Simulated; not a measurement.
# Ga2Hf4Cr2O4H2, a composed functional: a self-consistent calculation at fixed positions

Program: an electronic-structure code (development build), plane waves with its own PAW datasets. The cell is a stack of two films. It was generated, and needn't be a real material.

## Input

Lengths are in Å, energies in eV and positions fractional. Keys for the starting density, mixing and convergence are left out.

```yaml
crystal:
  lattice:
    - [5.072221, -0.024304, -0.088735]
    - [-0.613062, -5.027187, -0.001652]
    - [-0.12505, 0.017715, 7.087527]
  atoms:
    - { symbol: Ga, position: [0.323249, 0.685281, 0.457404] }
    - { symbol: Ga, position: [0.131154, 0.875679, 0.158964] }
    - { symbol: Hf, position: [0.797262, 0.558338, 0.393349] }
    - { symbol: Hf, position: [0.180937, 0.162212, 0.500696] }
    - { symbol: Hf, position: [0.634956, 0.005231, 0.229166] }
    - { symbol: Hf, position: [0.282068, 0.40204, 0.10278] }
    - { symbol: Cr, position: [0.156401, 0.082247, 0.801532] }
    - { symbol: Cr, position: [0.682054, 0.617151, 0.811609] }
    - { symbol: O, position: [0.497851, 0.911407, 0.89312] }
    - { symbol: O, position: [0.031008, 0.773749, 0.733533] }
    - { symbol: O, position: [0.806246, 0.252986, 0.718279] }
    - { symbol: O, position: [0.286868, 0.46106, 0.886835] }
    - { symbol: H, position: [0.639252, 0.104439, 0.800119] }
    - { symbol: H, position: [0.140397, 0.586858, 0.802799] }
kpoints:
  mp_grid: { grid: [4, 4, 3], shift: [0.0, 0.0, 0.0] }
magnetization:
  spin_polarized: false
scf:
  occupations: { method: gaussian, width: 0.2322 }
  lower_state_search: "off"
hamiltonian:
  pseudopotentials: { kind: paw }
  xc: { exchange: r2scan, correlation: pbesol }
basis:
  ecutwfc: 500
```

## Result

- Free energy: -79646.8491 eV per cell, -5689.0606 eV per atom (its zero depends on the PAW datasets)
- Energy extrapolated to zero smearing: -79646.7006 eV per cell
- Valence electrons: 184
- k-points at the start of the run: 26
- Spin: not polarised

Electrons near each atom are the smooth valence density's integral over a sphere (radii in Å: Ga 1.40, Hf 1.40, Cr 1.40, O 0.95, H 0.66). The spheres may overlap, only waves up to 11 Å⁻¹ are summed, and the values aren't ionic charges.

| Atom | Electrons |
|---|---|
| Ga 1 | 12.61 |
| Ga 2 | 12.58 |
| Hf 3 | 24.10 |
| Hf 4 | 24.37 |
| Hf 5 | 24.14 |
| Hf 6 | 25.61 |
| Cr 7 | 14.84 |
| Cr 8 | 13.54 |
| O 9 | 5.75 |
| O 10 | 5.93 |
| O 11 | 5.72 |
| O 12 | 6.47 |
| H 13 | 0.72 |
| H 14 | 0.81 |

Long-wave Fourier components of the smooth valence density, as its integral over the cell times exp(-iG·r), in electrons:

| h k l | d, Å | Re | Im |
|---|---|---|---|
| 0 0 1 | 7.084 | -9.02 | -22.0 |
| 1 0 0 | 5.035 | 1.49 | -22.7 |
| 0 1 0 | 5.030 | 0.16 | -2.69 |
| 1 0 -1 | 4.175 | -21.0 | -21.6 |
| 0 1 -1 | 4.111 | -2.02 | 1.28 |
| 0 1 1 | 4.092 | 4.29 | -2.12 |
| 1 0 1 | 4.037 | -10.0 | 2.14 |
| 1 -1 0 | 3.786 | 26.3 | -1.51 |
| 0 0 2 | 3.542 | -9.53 | 12.0 |
| 1 -1 -1 | 3.371 | -9.07 | 2.81 |
| 1 1 0 | 3.368 | -22.4 | -13.4 |
| 1 -1 1 | 3.307 | 10.7 | 34.2 |
| 1 1 -1 | 3.074 | -24.2 | 22.8 |
| 1 1 1 | 3.011 | 28.7 | 48.3 |

This state isn't known to be the ground state.
